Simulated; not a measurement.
# Na4O8Ga4, r2SCAN: a self-consistent calculation at fixed positions

Program: an electronic-structure code (development build), plane waves with its own PAW datasets. The cell is a slab in vacuum. It was generated, and needn't be a real material.

## Input

Lengths are in Å, energies in eV and positions fractional. Keys for the starting density, mixing and convergence are left out.

```yaml
crystal:
  lattice:
    - [7.071572, 0.0, 0.0]
    - [0.001479, -7.504446, 0.0]
    - [0.0, 0.0, 20.14695242]
  atoms:
    - { symbol: Na, position: [0.89163, 0.622303, 0.4289746] }
    - { symbol: Na, position: [0.136923, 0.819332, 0.54788222] }
    - { symbol: Na, position: [0.358604, 0.088159, 0.46335905] }
    - { symbol: Na, position: [0.629409, 0.375749, 0.53339275] }
    - { symbol: O, position: [0.132458, 0.606251, 0.48333651] }
    - { symbol: O, position: [0.83977, 0.894684, 0.52507494] }
    - { symbol: O, position: [0.648392, 0.179203, 0.43542494] }
    - { symbol: O, position: [0.327854, 0.319914, 0.57809996] }
    - { symbol: O, position: [0.902067, 0.391287, 0.5753987] }
    - { symbol: O, position: [0.109852, 0.191867, 0.4670457] }
    - { symbol: O, position: [0.399502, 0.929452, 0.56334594] }
    - { symbol: O, position: [0.608374, 0.629075, 0.476094] }
    - { symbol: Ga, position: [0.124419, 0.362373, 0.52299716] }
    - { symbol: Ga, position: [0.866656, 0.050557, 0.44753864] }
    - { symbol: Ga, position: [0.647207, 0.792432, 0.54763179] }
    - { symbol: Ga, position: [0.360022, 0.623805, 0.42190004] }
kpoints:
  mp_grid: { grid: [3, 3, 1], shift: [0.5, 0.0, 0.0] }
magnetization:
  spin_polarized: false
scf:
  occupations: { method: fermi_dirac, width: 0.1182 }
  lower_state_search: "off"
hamiltonian:
  pseudopotentials: { kind: paw }
  xc: r2scan
efield:
  axis: 3
  dipole_correction: true
basis:
  ecutwfc: 500
```

## Result

- Free energy: -25658.5169 eV per cell, -1603.6573 eV per atom (its zero depends on the PAW datasets)
- Energy extrapolated to zero smearing: -25658.2793 eV per cell
- Valence electrons: 136
- k-points at the start of the run: 5
- Spin: not polarised

Electrons near each atom are the smooth valence density's integral over a sphere (radii in Å: Na 1.40, O 0.95, Ga 1.40). The spheres may overlap, only waves up to 11 Å⁻¹ are summed, and the values aren't ionic charges.

| Atom | Electrons |
|---|---|
| Na 1 | 8.51 |
| Na 2 | 8.63 |
| Na 3 | 8.69 |
| Na 4 | 8.49 |
| O 5 | 5.67 |
| O 6 | 5.84 |
| O 7 | 5.56 |
| O 8 | 5.47 |
| O 9 | 5.48 |
| O 10 | 5.78 |
| O 11 | 5.47 |
| O 12 | 5.66 |
| Ga 13 | 13.36 |
| Ga 14 | 12.29 |
| Ga 15 | 13.03 |
| Ga 16 | 11.82 |

Long-wave Fourier components of the smooth valence density, as its integral over the cell times exp(-iG·r), in electrons:

| h k l | d, Å | Re | Im |
|---|---|---|---|
| 0 0 1 | 20.147 | -128 | -2.09 |
| 0 0 2 | 10.073 | 104 | 3.26 |
| 0 1 0 | 7.504 | -4.28 | 4.00 |
| 1 0 0 | 7.072 | 3.11 | -0.85 |
| 0 1 1 | 7.032 | 5.06 | -3.35 |
| 0 1 -1 | 7.032 | 1.73 | -3.63 |
| 0 0 3 | 6.716 | -71.7 | -3.00 |
| 1 0 1 | 6.673 | -2.55 | -0.06 |
| 1 0 -1 | 6.673 | -4.66 | 1.19 |
| 0 1 2 | 6.018 | -3.11 | 2.27 |
| 0 1 -2 | 6.018 | 0.84 | 1.87 |
| 1 0 2 | 5.788 | 3.00 | 1.50 |
| 1 0 -2 | 5.788 | 6.70 | -1.37 |
| 1 1 0 | 5.147 | -7.54 | 0.92 |

This state isn't known to be the ground state.
